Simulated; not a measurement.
# F4Ca2Cu2, r2SCAN with spin-orbit coupling: a self-consistent calculation at fixed positions

Program: an electronic-structure code (development build), plane waves with its own PAW datasets. The cell is a known structure type with other elements put in, at an estimated volume. It was generated, and needn't be a real material.

## Input

Lengths are in Å, energies in eV and positions fractional. Keys for the starting density, mixing and convergence are left out.

```yaml
crystal:
  lattice:
    - [4.388671, 5.586003, 0.0]
    - [2.924077, 5.550258, 3.38267]
    - [4.387478, -0.035745, 3.38267]
  atoms:
    - { symbol: F, position: [0.3675, 0.8625, 0.0575] }
    - { symbol: F, position: [0.8675, 0.3625, 0.5575] }
    - { symbol: F, position: [0.1325, 0.6375, 0.4425] }
    - { symbol: F, position: [0.6325, 0.1375, 0.9425] }
    - { symbol: Ca, position: [0.0, 0.5, 0.0] }
    - { symbol: Ca, position: [0.5, 0.0, 0.5] }
    - { symbol: Cu, position: [0.0, 0.0, 0.0], spin: 1, spin_axis: [0.79194, -0.00645, 0.61057] }
    - { symbol: Cu, position: [0.5, 0.5, 0.5], spin: -1, spin_axis: [0.79194, -0.00645, 0.61057] }
kpoints:
  mp_grid: { grid: [5, 6, 4], shift: [0.5, 0.5, 0.5] }
magnetization:
  noncollinear: true
  spin_orbit: true
scf:
  occupations: { method: gaussian, width: 0.1988 }
hamiltonian:
  pseudopotentials: { kind: paw_fr }
  xc: r2scan
basis:
  ecutwfc: 500
```

## Result

- Free energy: -20141.6864 eV per cell, -2517.7108 eV per atom (its zero depends on the PAW datasets)
- Energy extrapolated to zero smearing: -20141.6571 eV per cell
- Valence electrons: 86
- k-points at the start of the run: 60
- Spin: spinor wavefunctions
- Total spin moment of the cell: about (0.0, 0.0, 0.0) μB

Electrons near each atom are the smooth valence density's integral over a sphere (radii in Å: F 0.96, Ca 1.40, Cu 1.40). The spheres may overlap, only waves up to 11 Å⁻¹ are summed, and the values aren't ionic charges. The spin moments are the program's own, under a smooth weight round each atom that overlaps its neighbours', so an atom can show some of a neighbour's spin and they needn't add up to the total.

| Atom | Electrons | Spin moment (x, y, z), μB |
|---|---|---|
| F 1 | 6.77 | 0.00, 0.00, 0.00 |
| F 2 | 6.77 | 0.00, 0.00, 0.00 |
| F 3 | 6.77 | 0.00, 0.00, 0.00 |
| F 4 | 6.77 | 0.00, 0.00, 0.00 |
| Ca 5 | 8.59 | 0.00, 0.00, 0.00 |
| Ca 6 | 8.59 | 0.00, 0.00, 0.00 |
| Cu 7 | 18.96 | 0.01, 0.00, 0.01 |
| Cu 8 | 18.96 | -0.01, 0.00, -0.01 |

Long-wave Fourier components of the smooth valence density, as its integral over the cell times exp(-iG·r), in electrons:

| h k l | d, Å | Re | Im |
|---|---|---|---|
| 1 1 0 | 5.586 | 22.0 | 0.00 |
| 0 1 1 | 3.383 | 38.4 | 0.00 |
| 1 0 -1 | 2.907 | 32.0 | 0.00 |
| 1 2 1 | 2.880 | 52.2 | 0.00 |
| 2 2 0 | 2.793 | 18.7 | 0.00 |
| 2 1 1 | 2.614 | 6.37 | 0.00 |
| 1 1 2 | 2.613 | 6.37 | 0.00 |
| 1 0 1 | 2.609 | 19.2 | 0.00 |
| 2 2 2 | 2.608 | 19.2 | 0.00 |
| 3 2 1 | 2.183 | 45.9 | 0.00 |
| 0 0 2 | 2.182 | 45.9 | 0.00 |
| 0 1 -1 | 2.174 | 22.5 | 0.00 |
| 3 3 2 | 2.174 | 22.5 | 0.00 |
| 2 1 -1 | 2.165 | -0.62 | 0.00 |

This state isn't known to be the ground state.
